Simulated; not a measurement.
# Sr2F2Bi2S4, a composed functional: a self-consistent calculation at fixed positions

Program: an electronic-structure code (development build), plane waves with its own PAW datasets. The cell is strained, with displaced atoms. It was generated, and needn't be a real material.

## Input

Lengths are in Å, energies in eV and positions fractional. Keys for the starting density, mixing and convergence are left out.

```yaml
crystal:
  lattice:
    - [3.88691, -0.028603, 0.026648]
    - [-0.028603, 4.050726, 0.005283]
    - [0.090246, 0.01789, 14.02175]
  atoms:
    - { symbol: Sr, position: [0.23876, 0.240373, 0.10089] }
    - { symbol: Sr, position: [0.735884, 0.748256, 0.900329] }
    - { symbol: F, position: [0.746114, 0.253731, 0.000404] }
    - { symbol: F, position: [0.250003, 0.75404, 0.004967] }
    - { symbol: Bi, position: [0.280619, 0.271559, 0.633615] }
    - { symbol: Bi, position: [0.732259, 0.738054, 0.375319] }
    - { symbol: S, position: [0.220777, 0.248829, 0.375687] }
    - { symbol: S, position: [0.745463, 0.75865, 0.620973] }
    - { symbol: S, position: [0.252218, 0.242464, 0.81651] }
    - { symbol: S, position: [0.742403, 0.74799, 0.185086] }
kpoints:
  mp_grid: { grid: [5, 5, 2], shift: [0.0, 0.0, 0.5] }
magnetization:
  spin_polarized: false
scf:
  occupations: { method: cold, width: 0.0491 }
  lower_state_search: "off"
hamiltonian:
  pseudopotentials: { kind: paw }
  xc: { exchange: { slater: 0.28, b88: 0.72 }, correlation: lda }
basis:
  ecutwfc: 420
```

## Result

- Free energy: -37204.3984 eV per cell, -3720.4398 eV per atom (its zero depends on the PAW datasets)
- Energy extrapolated to zero smearing: -37204.3984 eV per cell
- Valence electrons: 88
- k-points at the start of the run: 25
- Spin: not polarised

Electrons near each atom are the smooth valence density's integral over a sphere (radii in Å: Sr 1.40, F 0.96, Bi 1.40, S 1.32). The spheres may overlap, only waves up to 11 Å⁻¹ are summed, and the values aren't ionic charges.

| Atom | Electrons |
|---|---|
| Sr 1 | 8.11 |
| Sr 2 | 8.09 |
| F 3 | 6.76 |
| F 4 | 6.76 |
| Bi 5 | 12.71 |
| Bi 6 | 12.67 |
| S 7 | 5.31 |
| S 8 | 5.32 |
| S 9 | 5.37 |
| S 10 | 5.33 |

Long-wave Fourier components of the smooth valence density, as the integral over the cell of the density times exp(-iG·r), in electrons:

| h k l | d, Å | Re | Im |
|---|---|---|---|
| 0 0 1 | 14.021 | 5.82 | 0.12 |
| 0 0 2 | 7.010 | 10.4 | -0.36 |
| 0 0 3 | 4.674 | 22.5 | -1.71 |
| 0 1 0 | 4.050 | -1.42 | 0.06 |
| 0 1 1 | 3.894 | 10.5 | -0.89 |
| 0 1 -1 | 3.888 | -7.43 | -0.10 |
| 1 0 0 | 3.886 | -2.88 | 0.15 |
| 1 0 1 | 3.758 | 9.62 | -2.16 |
| 1 0 -1 | 3.732 | -7.08 | 1.01 |
| 0 1 2 | 3.511 | -16.3 | 1.30 |
| 0 0 4 | 3.505 | -22.0 | 1.11 |
| 0 1 -2 | 3.503 | 16.6 | 1.01 |
| 1 0 2 | 3.418 | -16.7 | 1.79 |
| 1 0 -2 | 3.380 | 16.8 | 0.49 |

This state isn't known to be the ground state.
